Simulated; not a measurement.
# PrO2, a composed functional +U: a self-consistent calculation at fixed positions

Program: an electronic-structure code (development build), plane waves with its own PAW datasets. The cell is strained, with displaced atoms. It was generated, and needn't be a real material.

## Input

Lengths are in Å, energies in eV and positions fractional. Keys for the starting density, mixing and convergence are left out.

```yaml
crystal:
  lattice:
    - [0.056305, 2.693644, 2.652586]
    - [2.691459, 0.016514, 2.692377]
    - [2.711877, 2.753854, -0.003905]
  atoms:
    - { symbol: Pr, position: [0.970683, 0.95474, 0.078115] }
    - { symbol: O, position: [0.211236, 0.146149, 0.345047] }
    - { symbol: O, position: [0.708572, 0.776279, 0.839936] }
kpoints:
  mp_grid: { grid: [6, 6, 6], shift: [0.5, 0.5, 0.0] }
magnetization:
  spin_polarized: true
scf:
  occupations: { method: fermi_dirac, width: 0.0664 }
hamiltonian:
  pseudopotentials: { kind: paw }
  xc: { exchange: r2scan, correlation: pbesol }
  hubbard:
    projectors: all-electron-ortho-atomic
    sites: [{ species: Pr, l: f, u_eff: 2.28 }]
basis:
  ecutwfc: 500
```

## Result

- Free energy: -8102.3489 eV per cell, -2700.7830 eV per atom (its zero depends on the PAW datasets)
- Energy extrapolated to zero smearing: -8102.3489 eV per cell
- Valence electrons: 25
- k-points at the start of the run: 108
- Spin: collinear
- Total spin moment of the cell: about 1.0 μB

Electrons near each atom are the smooth valence density's integral over a sphere (radii in Å: Pr 1.40, O 0.95). The spheres may overlap, only waves up to 11 Å⁻¹ are summed, and the values aren't ionic charges. The spin moments are the program's own, from other spheres that don't overlap.

| Atom | Electrons | Spin moment, μB |
|---|---|---|
| Pr 1 | 10.55 | 1.13 |
| O 2 | 5.77 | -0.11 |
| O 3 | 5.79 | -0.11 |

Eigenvalues of the Hubbard occupation matrices (spin up; spin down):

- Pr 1 4f: 0.03 0.03 0.04 0.07 0.12 0.26 1.00; 0.02 0.02 0.03 0.03 0.04 0.05 0.13

Long-wave Fourier components of the smooth valence density, as its integral over the cell times exp(-iG·r), in electrons:

| h k l | d, Å | Re | Im |
|---|---|---|---|
| 0 0 1 | 3.135 | 5.05 | -2.69 |
| 1 1 1 | 3.130 | 2.34 | 0.17 |
| 0 1 0 | 3.104 | 9.16 | 2.52 |
| 1 0 0 | 3.043 | 5.47 | 1.01 |
| 1 0 1 | 2.714 | -3.59 | 1.34 |
| 1 1 0 | 2.674 | -2.76 | -1.64 |
| 0 1 1 | 2.672 | -2.90 | 1.65 |
| 1 1 2 | 1.932 | 6.05 | -4.37 |
| 0 1 -1 | 1.921 | 4.96 | 5.22 |
| 1 2 1 | 1.903 | 5.80 | 1.12 |
| 2 1 1 | 1.889 | 7.06 | 1.18 |
| 1 -1 0 | 1.878 | 6.86 | -0.14 |
| 1 0 -1 | 1.877 | 5.17 | 5.26 |
| 1 0 2 | 1.651 | 0.77 | -0.83 |

This state isn't known to be the ground state. An open f shell has many self-consistent states, and a run often ends in a higher one.
